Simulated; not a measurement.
# Sr2F2Cl2, PBE: a self-consistent calculation at fixed positions

Program: an electronic-structure code (development build), plane waves with its own PAW datasets. The cell is strained, with displaced atoms. It was generated, and needn't be a real material.

## Input

Lengths are in Å, energies in eV and positions fractional. Keys for the starting density, mixing and convergence are left out.

```yaml
crystal:
  lattice:
    - [4.083051, 0.009937, 0.007152]
    - [0.009937, 4.088388, 0.008127]
    - [0.012062, 0.013705, 6.778397]
  atoms:
    - { symbol: Sr, position: [0.233417, 0.229827, 0.175399] }
    - { symbol: Sr, position: [0.754029, 0.753511, 0.811353] }
    - { symbol: F, position: [0.742031, 0.255443, 0.990637] }
    - { symbol: F, position: [0.192234, 0.72476, 0.992673] }
    - { symbol: Cl, position: [0.262185, 0.250414, 0.642328] }
    - { symbol: Cl, position: [0.79871, 0.757812, 0.338494] }
kpoints:
  mp_grid: { grid: [5, 5, 3], shift: [0.0, 0.5, 0.0] }
magnetization:
  spin_polarized: false
scf:
  occupations: { method: fermi_dirac }
  lower_state_search: "off"
hamiltonian:
  pseudopotentials: { kind: paw }
  xc: pbe
basis:
  ecutwfc: 420
```

## Result

- Free energy: -10877.4053 eV per cell, -1812.9009 eV per atom (its zero depends on the PAW datasets)
- Energy extrapolated to zero smearing: -10877.4053 eV per cell
- Valence electrons: 48
- k-points at the start of the run: 38
- Spin: not polarised

Electrons near each atom are the smooth valence density's integral over a sphere (radii in Å: Sr 1.40, F 0.96, Cl 1.28). The spheres may overlap, only waves up to 11 Å⁻¹ are summed, and the values aren't ionic charges.

| Atom | Electrons |
|---|---|
| Sr 1 | 8.10 |
| Sr 2 | 8.14 |
| F 3 | 6.77 |
| F 4 | 6.78 |
| Cl 5 | 6.26 |
| Cl 6 | 6.27 |

Long-wave Fourier components of the smooth valence density, as its integral over the cell times exp(-iG·r), in electrons:

| h k l | d, Å | Re | Im |
|---|---|---|---|
| 0 0 1 | 6.778 | 13.1 | 0.56 |
| 0 1 0 | 4.088 | -0.03 | -0.03 |
| 1 0 0 | 4.083 | 3.84 | 0.22 |
| 0 1 1 | 3.507 | -3.72 | -0.80 |
| 1 0 1 | 3.503 | -1.53 | -1.20 |
| 0 1 -1 | 3.495 | 1.92 | 0.72 |
| 1 0 -1 | 3.492 | 4.83 | 2.19 |
| 0 0 2 | 3.389 | 1.93 | 0.32 |
| 1 1 0 | 2.896 | -5.20 | 3.43 |
| 1 -1 0 | 2.882 | 4.76 | -2.77 |
| 1 1 1 | 2.668 | 9.22 | 1.98 |
| 1 1 -1 | 2.658 | 10.0 | 1.31 |
| 1 -1 -1 | 2.653 | -9.68 | -0.48 |
| 1 -1 1 | 2.652 | -10.6 | -1.54 |

This state isn't known to be the ground state.
